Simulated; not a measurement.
# Ru2LiO6Ag3, PBE +U: a self-consistent calculation at fixed positions

Program: an electronic-structure code (development build), plane waves with its own PAW datasets. The cell is a slab in vacuum. It was generated, and needn't be a real material.

## Input

Lengths are in Å, energies in eV and positions fractional. Keys for the starting density, mixing and convergence are left out.

```yaml
crystal:
  lattice:
    - [5.257903, 0.0, 0.0]
    - [0.906044, -6.531597, 0.0]
    - [0.0, 0.0, 21.09283271]
  atoms:
    - { symbol: Ru, position: [0.974777, 0.131689, 0.52803726], spin: 2.0 }
    - { symbol: Ru, position: [0.483879, 0.057263, 0.46134296], spin: 2.0 }
    - { symbol: Li, position: [0.46711, 0.197555, 0.59701951], spin: 0.0 }
    - { symbol: O, position: [0.173798, 0.927121, 0.47226451], spin: 0.0 }
    - { symbol: O, position: [0.27371, 0.273171, 0.51608084], spin: 0.0 }
    - { symbol: O, position: [0.668857, 0.841642, 0.40298049], spin: 0.0 }
    - { symbol: O, position: [0.764669, 0.214722, 0.44488051], spin: 0.0 }
    - { symbol: O, position: [0.791863, 0.354077, 0.5831235], spin: 0.0 }
    - { symbol: O, position: [0.683282, 0.97942, 0.53799667], spin: 0.0 }
    - { symbol: Ag, position: [0.719929, 0.526204, 0.42520775], spin: 0.0 }
    - { symbol: Ag, position: [0.730159, 0.663777, 0.56110764], spin: 0.0 }
    - { symbol: Ag, position: [0.230879, 0.602601, 0.4941991], spin: 0.0 }
kpoints:
  mp_grid: { grid: [4, 3, 1], shift: [0.5, 0.5, 0.0] }
magnetization:
  spin_polarized: true
scf:
  occupations: { method: cold, width: 0.2354 }
  lower_state_search: full
hamiltonian:
  pseudopotentials: { kind: paw }
  xc: pbe
  hubbard:
    projectors: all-electron-ortho-atomic
    sites: [{ species: Ru, l: d, u_eff: 2.67 }]
efield:
  axis: 3
  dipole_correction: true
basis:
  ecutwfc: 420
```

## Result

- Free energy: -38123.9441 eV per cell, -3176.9953 eV per atom (its zero depends on the PAW datasets)
- Energy extrapolated to zero smearing: -38123.9441 eV per cell
- Valence electrons: 128
- k-points at the start of the run: 6
- Spin: collinear
- Total spin moment of the cell: about 0.0 μB

Electrons near each atom are the smooth valence density's integral over a sphere (radii in Å: Ru 1.40, Li 1.40, O 0.95, Ag 1.40). The spheres may overlap, only waves up to 11 Å⁻¹ are summed, and the values aren't ionic charges. The spin moments are the program's own, from other spheres that don't overlap.

| Atom | Electrons | Spin moment, μB |
|---|---|---|
| Ru 1 | 15.47 | -1.24 |
| Ru 2 | 15.48 | 1.07 |
| Li 3 | 2.84 | 0.00 |
| O 4 | 5.66 | -0.04 |
| O 5 | 5.70 | 0.03 |
| O 6 | 5.47 | 0.31 |
| O 7 | 5.61 | 0.15 |
| O 8 | 5.58 | -0.14 |
| O 9 | 5.72 | -0.04 |
| Ag 10 | 18.03 | 0.01 |
| Ag 11 | 18.06 | 0.00 |
| Ag 12 | 17.95 | 0.00 |

Long-wave Fourier components of the smooth valence density, as the integral over the cell of the density times exp(-iG·r), in electrons:

| h k l | d, Å | Re | Im |
|---|---|---|---|
| 0 0 1 | 21.093 | -120 | -3.09 |
| 0 0 2 | 10.546 | 96.9 | 4.97 |
| 0 0 3 | 7.031 | -65.8 | -4.98 |
| 0 1 0 | 6.532 | -5.42 | 2.70 |
| 0 1 1 | 6.239 | 6.13 | -1.99 |
| 0 1 -1 | 6.239 | 1.87 | -2.09 |
| 0 1 2 | 5.553 | -3.06 | 0.21 |
| 0 1 -2 | 5.553 | 2.69 | 0.42 |
| 0 0 4 | 5.273 | 34.1 | 3.21 |
| 1 0 0 | 5.208 | -6.63 | 26.9 |
| 1 0 1 | 5.056 | 5.86 | -16.2 |
| 1 0 -1 | 5.056 | 4.71 | -27.5 |
| 0 1 3 | 4.785 | -3.24 | 1.94 |
| 0 1 -3 | 4.785 | -6.44 | 1.70 |

This state isn't known to be the ground state.
